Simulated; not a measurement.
# Cd2YbIO4, PBE: a self-consistent calculation at fixed positions

Program: an electronic-structure code (development build), plane waves with its own PAW datasets. The cell is a known structure type with other elements put in, at an estimated volume. It was generated, and needn't be a real material.

## Input

Lengths are in Å, energies in eV and positions fractional. Keys for the starting density, mixing and convergence are left out.

```yaml
crystal:
  lattice:
    - [3.797963, 0.0, 0.0]
    - [0.0, 3.797963, 0.0]
    - [0.0, 0.0, 9.218664]
  atoms:
    - { symbol: Cd, position: [0.5, 0.5, 0.7374] }
    - { symbol: Cd, position: [0.5, 0.5, 0.2626] }
    - { symbol: Yb, position: [0.0, 0.0, 0.0] }
    - { symbol: I, position: [0.0, 0.0, 0.5] }
    - { symbol: O, position: [0.5, 0.0, 0.852] }
    - { symbol: O, position: [0.0, 0.5, 0.852] }
    - { symbol: O, position: [0.5, 0.0, 0.148] }
    - { symbol: O, position: [0.0, 0.5, 0.148] }
kpoints:
  mp_grid: { grid: [5, 5, 2], shift: [0.5, 0.5, 0.0] }
magnetization:
  spin_polarized: false
scf:
  occupations: { method: fermi_dirac }
  lower_state_search: "off"
hamiltonian:
  pseudopotentials: { kind: paw }
  xc: pbe
basis:
  ecutwfc: 420
```

## Result

- Free energy: -40085.7228 eV per cell, -5010.7153 eV per atom (its zero depends on the PAW datasets)
- Energy extrapolated to zero smearing: -40085.5618 eV per cell
- Valence electrons: 105
- k-points at the start of the run: 12
- Spin: not polarised

Electrons near each atom are the smooth valence density's integral over a sphere (radii in Å: Cd 1.40, Yb 1.40, I 1.40, O 0.95). The spheres may overlap, only waves up to 11 Å⁻¹ are summed, and the values aren't ionic charges.

| Atom | Electrons |
|---|---|
| Cd 1 | 18.79 |
| Cd 2 | 18.79 |
| Yb 3 | 22.06 |
| I 4 | 15.07 |
| O 5 | 5.58 |
| O 6 | 5.58 |
| O 7 | 5.58 |
| O 8 | 5.58 |

Long-wave Fourier components of the smooth valence density, as its integral over the cell times exp(-iG·r), in electrons:

| h k l | d, Å | Re | Im |
|---|---|---|---|
| 0 0 1 | 9.219 | 17.8 | 0.00 |
| 0 0 2 | 4.609 | -5.66 | 0.00 |
| 0 1 0 | 3.798 | -0.02 | 0.00 |
| 1 0 0 | 3.798 | -0.02 | 0.00 |
| 0 1 1 | 3.512 | 8.67 | 0.00 |
| 0 1 -1 | 3.512 | 8.67 | 0.00 |
| 1 0 1 | 3.512 | 8.67 | 0.00 |
| 1 0 -1 | 3.512 | 8.67 | 0.00 |
| 0 0 3 | 3.073 | -4.44 | 0.00 |
| 0 1 2 | 2.931 | 52.2 | 0.00 |
| 0 1 -2 | 2.931 | 52.2 | 0.00 |
| 1 0 2 | 2.931 | 52.2 | 0.00 |
| 1 0 -2 | 2.931 | 52.2 | 0.00 |
| 1 1 0 | 2.686 | 32.6 | 0.00 |

This state isn't known to be the ground state.
